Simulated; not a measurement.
# RbH, PBE: a self-consistent calculation at fixed positions

Program: an electronic-structure code (development build), plane waves with its own PAW datasets. The cell is a known structure type with other elements put in, at an estimated volume. It was generated, and needn't be a real material.

## Input

Lengths are in Å, energies in eV and positions fractional. Keys for the starting density, mixing and convergence are left out.

```yaml
crystal:
  lattice:
    - [0.0, 2.838665, 2.838665]
    - [2.838665, 0.0, 2.838665]
    - [2.838665, 2.838665, 0.0]
  atoms:
    - { symbol: Rb, position: [0.0, 0.0, 0.0] }
    - { symbol: H, position: [0.5, 0.5, 0.5] }
kpoints:
  mp_grid: { grid: [6, 6, 6], shift: [0.0, 0.0, 0.0] }
magnetization:
  spin_polarized: false
scf:
  occupations: { method: fermi_dirac }
  lower_state_search: "off"
hamiltonian:
  pseudopotentials: { kind: paw }
  xc: pbe
basis:
  ecutwfc: 420
```

## Result

- Free energy: -3283.4612 eV per cell, -1641.7306 eV per atom (its zero depends on the PAW datasets)
- Energy extrapolated to zero smearing: -3283.4612 eV per cell
- Valence electrons: 10
- k-points at the start of the run: 16
- Spin: not polarised

Electrons near each atom are the smooth valence density's integral over a sphere (radii in Å: Rb 1.40, H 0.66). The spheres may overlap, only waves up to 11 Å⁻¹ are summed, and the values aren't ionic charges.

| Atom | Electrons |
|---|---|
| Rb 1 | 7.48 |
| H 2 | 0.63 |

Long-wave Fourier components of the smooth valence density, as its integral over the cell times exp(-iG·r), in electrons:

| h k l | d, Å | Re | Im |
|---|---|---|---|
| 0 0 1 | 3.278 | 3.72 | 0.00 |
| 0 1 0 | 3.278 | 3.72 | 0.00 |
| 1 0 0 | 3.278 | 3.72 | 0.00 |
| 1 1 1 | 3.278 | 3.72 | 0.00 |
| 0 1 1 | 2.839 | 4.72 | 0.00 |
| 1 0 1 | 2.839 | 4.72 | 0.00 |
| 1 1 0 | 2.839 | 4.72 | 0.00 |
| 0 1 -1 | 2.007 | 2.31 | 0.00 |
| 1 0 -1 | 2.007 | 2.31 | 0.00 |
| 1 1 2 | 2.007 | 2.31 | 0.00 |
| 1 2 1 | 2.007 | 2.31 | 0.00 |
| 1 -1 0 | 2.007 | 2.31 | 0.00 |
| 2 1 1 | 2.007 | 2.31 | 0.00 |
| 0 1 2 | 1.712 | 0.69 | 0.00 |

This state isn't known to be the ground state.
